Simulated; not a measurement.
# Ru2LuSi2, HSE06: a self-consistent calculation at fixed positions

Program: an electronic-structure code (development build), plane waves with its own PAW datasets. The cell is a known structure type with other elements put in, then strained and with its atoms displaced. It was generated, and needn't be a real material.

## Input

Lengths are in Å, energies in eV and positions fractional. Keys for the starting density, mixing and convergence are left out.

```yaml
crystal:
  lattice:
    - [0.008304, 4.307382, -0.008648]
    - [4.267465, 0.008304, 0.009559]
    - [2.126942, 2.167742, -4.884361]
  atoms:
    - { symbol: Ru, position: [0.718922, 0.204813, 0.520481] }
    - { symbol: Ru, position: [0.277984, 0.752395, 0.501093] }
    - { symbol: Lu, position: [0.019812, 0.983127, 0.995543] }
    - { symbol: Si, position: [0.294434, 0.390794, 0.207199] }
    - { symbol: Si, position: [0.656407, 0.644516, 0.699742] }
kpoints:
  mp_grid: { grid: [3, 3, 2], shift: [0, 0, 0] }
magnetization:
  spin_polarized: false
scf:
  occupations: { method: fermi_dirac }
hamiltonian:
  pseudopotentials: { kind: paw }
  xc: hse06
basis:
  ecutwfc: 420
```

## Result

The hybrid ran on the mesh above. Its free energy and density were then corrected to a 5×5×4 mesh, by adding the change that a PBE run showed between the two meshes.

- Free energy: -27768.3912 eV per cell, -5553.6782 eV per atom (its zero depends on the PAW datasets)
- Valence electrons: 65
- k-points at the start of the run: 10
- Spin: not polarised

Electrons near each atom are the smooth valence density's integral over a sphere (radii in Å: Ru 1.40, Lu 1.40, Si 1.40). The spheres may overlap, only waves up to 11 Å⁻¹ are summed, and the values aren't ionic charges.

| Atom | Electrons |
|---|---|
| Ru 1 | 15.41 |
| Ru 2 | 15.29 |
| Lu 3 | 22.69 |
| Si 4 | 3.47 |
| Si 5 | 4.10 |

Long-wave Fourier components of the smooth valence density, as its integral over the cell times exp(-iG·r), in electrons:

| h k l | d, Å | Re | Im |
|---|---|---|---|
| 0 0 1 | 4.885 | -5.24 | 2.36 |
| 1 0 1 | 3.947 | 19.3 | -3.57 |
| 1 0 0 | 3.935 | 13.4 | -2.72 |
| 0 1 0 | 3.917 | 20.3 | 2.84 |
| 0 1 1 | 3.904 | 14.6 | 2.00 |
| 1 1 1 | 3.037 | 0.39 | -0.57 |
| 1 -1 0 | 3.026 | -0.66 | -0.88 |
| 1 0 2 | 2.603 | 15.0 | -0.55 |
| 0 1 -1 | 2.594 | 13.0 | 0.16 |
| 1 0 -1 | 2.593 | 20.6 | -2.21 |
| 0 1 2 | 2.583 | 16.6 | 2.90 |
| 1 1 0 | 2.580 | 30.5 | 1.90 |
| 1 -1 1 | 2.579 | 31.6 | -6.11 |
| 1 1 2 | 2.579 | 31.9 | 0.94 |

This state isn't known to be the ground state.
